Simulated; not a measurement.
# YKTb2, r2SCAN: a self-consistent calculation at fixed positions

Program: an electronic-structure code (development build), plane waves with its own PAW datasets. The cell is a known structure type with other elements put in, then strained and with its atoms displaced. It was generated, and needn't be a real material.

## Input

Lengths are in Å, energies in eV and positions fractional. Keys for the starting density, mixing and convergence are left out.

```yaml
crystal:
  lattice:
    - [4.376356, 0.050994, -0.002687]
    - [-2.144016, 3.735644, 0.042633]
    - [-0.034315, -2.420944, 7.589295]
  atoms:
    - { symbol: "Y", position: [0.497291, 0.051773, 0.512513] }
    - { symbol: K, position: [0.014489, 0.012344, 0.996756] }
    - { symbol: Tb, position: [0.235463, 0.51276, 0.711031] }
    - { symbol: Tb, position: [0.800724, 0.556335, 0.298122] }
kpoints:
  mp_grid: { grid: [5, 5, 3], shift: [0.5, 0.5, 0.0] }
magnetization:
  spin_polarized: false
scf:
  occupations: { method: gaussian, width: 0.0124 }
  lower_state_search: standard
hamiltonian:
  pseudopotentials: { kind: paw }
  xc: r2scan
basis:
  ecutwfc: 500
```

## Result

- Free energy: -25300.9542 eV per cell, -6325.2386 eV per atom (its zero depends on the PAW datasets)
- Energy extrapolated to zero smearing: -25300.9538 eV per cell
- Valence electrons: 58
- k-points at the start of the run: 38
- Spin: not polarised

Electrons near each atom are the smooth valence density's integral over a sphere (radii in Å: Y 1.40, K 1.40, Tb 1.40). The spheres may overlap, only waves up to 11 Å⁻¹ are summed, and the values aren't ionic charges.

| Atom | Electrons |
|---|---|
| Y 1 | 9.18 |
| K 2 | 7.93 |
| Tb 3 | 16.95 |
| Tb 4 | 16.90 |

Long-wave Fourier components of the smooth valence density, as its integral over the cell times exp(-iG·r), in electrons:

| h k l | d, Å | Re | Im |
|---|---|---|---|
| 0 0 1 | 7.615 | -11.0 | 1.20 |
| 0 0 2 | 3.808 | -10.5 | 0.54 |
| 1 0 0 | 3.775 | 4.77 | -1.29 |
| 1 -1 0 | 3.702 | -2.06 | -2.44 |
| 0 1 -1 | 3.696 | 3.15 | 0.33 |
| 1 0 -1 | 3.613 | -14.0 | 2.18 |
| 0 1 0 | 3.595 | -13.6 | 3.11 |
| 1 -1 1 | 3.545 | -12.6 | -0.15 |
| 1 0 1 | 3.190 | 31.7 | -3.72 |
| 1 -1 -1 | 3.149 | 33.2 | 5.11 |
| 0 1 -2 | 3.109 | 31.6 | -4.92 |
| 0 1 1 | 2.936 | 9.23 | -0.54 |
| 1 0 -2 | 2.917 | 7.66 | -1.96 |
| 1 -1 2 | 2.878 | 13.0 | -0.17 |

This state isn't known to be the ground state.
